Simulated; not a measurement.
# K4O6Pb4, a composed functional: a self-consistent calculation at fixed positions

Program: an electronic-structure code (development build), plane waves with its own PAW datasets. The cell is a slab in vacuum. It was generated, and needn't be a real material.

## Input

Lengths are in Å, energies in eV and positions fractional. Keys for the starting density, mixing and convergence are left out.

```yaml
crystal:
  lattice:
    - [18.443836, 0.0, 0.0]
    - [1.136111, 7.424757, 0.0]
    - [0.0, 0.0, 10.085811]
  atoms:
    - { symbol: K, position: [0.724147, 0.857267, 0.204082] }
    - { symbol: K, position: [0.419172, 0.984065, 0.051555] }
    - { symbol: K, position: [0.218248, 0.358677, 0.149563] }
    - { symbol: K, position: [0.892915, 0.418791, 0.060006] }
    - { symbol: O, position: [0.054852, 0.422415, 0.112821] }
    - { symbol: O, position: [0.57725, 0.843216, 0.114367] }
    - { symbol: O, position: [0.970766, 0.034692, 0.203414] }
    - { symbol: O, position: [0.157279, 0.728123, 0.041725] }
    - { symbol: O, position: [0.513212, 0.274452, 0.016787] }
    - { symbol: O, position: [0.806615, 0.142981, 0.091912] }
    - { symbol: Pb, position: [0.402815, 0.45129, 0.070591] }
    - { symbol: Pb, position: [0.233434, 0.852444, 0.171748] }
    - { symbol: Pb, position: [0.733541, 0.344769, 0.171144] }
    - { symbol: Pb, position: [0.912172, 0.904774, 0.064889] }
kpoints:
  mp_grid: { grid: [1, 3, 1], shift: [0.0, 0.0, 0.0] }
magnetization:
  spin_polarized: false
scf:
  occupations: { method: gaussian, width: 0.1782 }
  lower_state_search: "off"
hamiltonian:
  pseudopotentials: { kind: paw }
  xc: { exchange: { pbe: 0.33, rpw86: 0.67 }, correlation: lyp }
basis:
  ecutwfc: 420
```

## Result

- Free energy: -57412.0971 eV per cell, -4100.8641 eV per atom (its zero depends on the PAW datasets)
- Energy extrapolated to zero smearing: -57411.8750 eV per cell
- Valence electrons: 128
- k-points at the start of the run: 2
- Spin: not polarised

Electrons near each atom are the smooth valence density's integral over a sphere (radii in Å: K 1.40, O 0.95, Pb 1.40). The spheres may overlap, only waves up to 11 Å⁻¹ are summed, and the values aren't ionic charges.

| Atom | Electrons |
|---|---|
| K 1 | 7.79 |
| K 2 | 7.79 |
| K 3 | 7.79 |
| K 4 | 7.80 |
| O 5 | 5.23 |
| O 6 | 5.26 |
| O 7 | 5.40 |
| O 8 | 5.33 |
| O 9 | 5.31 |
| O 10 | 5.56 |
| Pb 11 | 11.86 |
| Pb 12 | 11.88 |
| Pb 13 | 12.00 |
| Pb 14 | 11.94 |

Long-wave Fourier components of the smooth valence density, as its integral over the cell times exp(-iG·r), in electrons:

| h k l | d, Å | Re | Im |
|---|---|---|---|
| 1 0 0 | 18.232 | 5.70 | 3.54 |
| 0 0 1 | 10.086 | 86.6 | -73.1 |
| 2 0 0 | 9.116 | -10.6 | 17.4 |
| 1 0 1 | 8.825 | 5.81 | -7.82 |
| 1 0 -1 | 8.825 | -3.63 | 6.59 |
| 0 1 0 | 7.425 | 5.69 | -3.74 |
| 1 1 0 | 7.271 | 17.0 | 12.2 |
| 2 0 1 | 6.763 | 5.88 | 38.2 |
| 2 0 -1 | 6.763 | 2.20 | -0.01 |
| 1 -1 0 | 6.540 | -6.22 | 3.86 |
| 2 1 0 | 6.237 | 12.3 | 0.60 |
| 3 0 0 | 6.077 | -11.3 | 0.79 |
| 0 1 1 | 5.979 | -0.73 | -10.3 |
| 0 1 -1 | 5.979 | 0.75 | 1.64 |

This state isn't known to be the ground state.
